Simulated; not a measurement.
# La2In2Pd4, PBE: a self-consistent calculation at fixed positions

Program: an electronic-structure code (development build), plane waves with its own PAW datasets. The cell matches entry 2000487 of the Crystallography Open Database, at 0.996 times its volume per atom.

## Input

Lengths are in Å, energies in eV and positions fractional. Keys for the starting density, mixing and convergence are left out.

```yaml
crystal:
  lattice:
    - [2.318742, 4.016174, 0.0]
    - [-2.318742, 4.016174, 0.0]
    - [0.0, 0.0, 9.339869]
  atoms:
    - { symbol: La, position: [0.3333, 0.3334, 0.25] }
    - { symbol: La, position: [0.6666, 0.6667, 0.75] }
    - { symbol: In, position: [0.0, 0.0, 0.0] }
    - { symbol: In, position: [0.0, 0.0, 0.5] }
    - { symbol: Pd, position: [0.3333, 0.3334, 0.5773] }
    - { symbol: Pd, position: [0.6666, 0.6667, 0.0773] }
    - { symbol: Pd, position: [0.3333, 0.3334, 0.9227] }
    - { symbol: Pd, position: [0.6667, 0.6667, 0.4227] }
kpoints:
  mp_grid: { grid: [5, 5, 2], shift: [0.0, 0.0, 0.5] }
magnetization:
  spin_polarized: false
scf:
  occupations: { method: methfessel_paxton, width: 0.2994 }
  lower_state_search: "off"
hamiltonian:
  pseudopotentials: { kind: paw }
  xc: pbe
basis:
  ecutwfc: 420
```

## Result

- Free energy: -51593.6395 eV per cell, -6449.2049 eV per atom (its zero depends on the PAW datasets)
- Energy extrapolated to zero smearing: -51593.6475 eV per cell
- Valence electrons: 120
- k-points at the start of the run: 25
- Spin: not polarised

Electrons near each atom are the smooth valence density's integral over a sphere (radii in Å: La 1.40, In 1.40, Pd 1.40). The spheres may overlap, only waves up to 11 Å⁻¹ are summed, and the values aren't ionic charges.

| Atom | Electrons |
|---|---|
| La 1 | 8.23 |
| La 2 | 8.23 |
| In 3 | 11.60 |
| In 4 | 11.60 |
| Pd 5 | 17.34 |
| Pd 6 | 17.34 |
| Pd 7 | 17.34 |
| Pd 8 | 17.34 |

Long-wave Fourier components of the smooth valence density, as its integral over the cell times exp(-iG·r), in electrons:

| h k l | d, Å | Re | Im |
|---|---|---|---|
| 0 0 2 | 4.670 | 40.1 | 0.00 |
| 0 1 0 | 4.016 | -15.4 | 0.01 |
| 1 0 0 | 4.016 | -15.4 | -0.01 |
| 1 1 0 | 4.016 | -15.4 | 0.00 |
| 0 1 1 | 3.689 | 12.3 | 0.00 |
| 0 1 -1 | 3.689 | -12.3 | 0.00 |
| 1 0 1 | 3.689 | 12.3 | 0.00 |
| 1 0 -1 | 3.689 | -12.4 | 0.00 |
| 1 1 1 | 3.689 | -12.3 | 0.00 |
| 1 1 -1 | 3.689 | 12.4 | -0.01 |
| 0 1 2 | 3.045 | 6.09 | 0.00 |
| 0 1 -2 | 3.045 | 6.09 | 0.00 |
| 1 0 2 | 3.045 | 6.09 | 0.00 |
| 1 0 -2 | 3.045 | 6.10 | -0.01 |

This state isn't known to be the ground state.
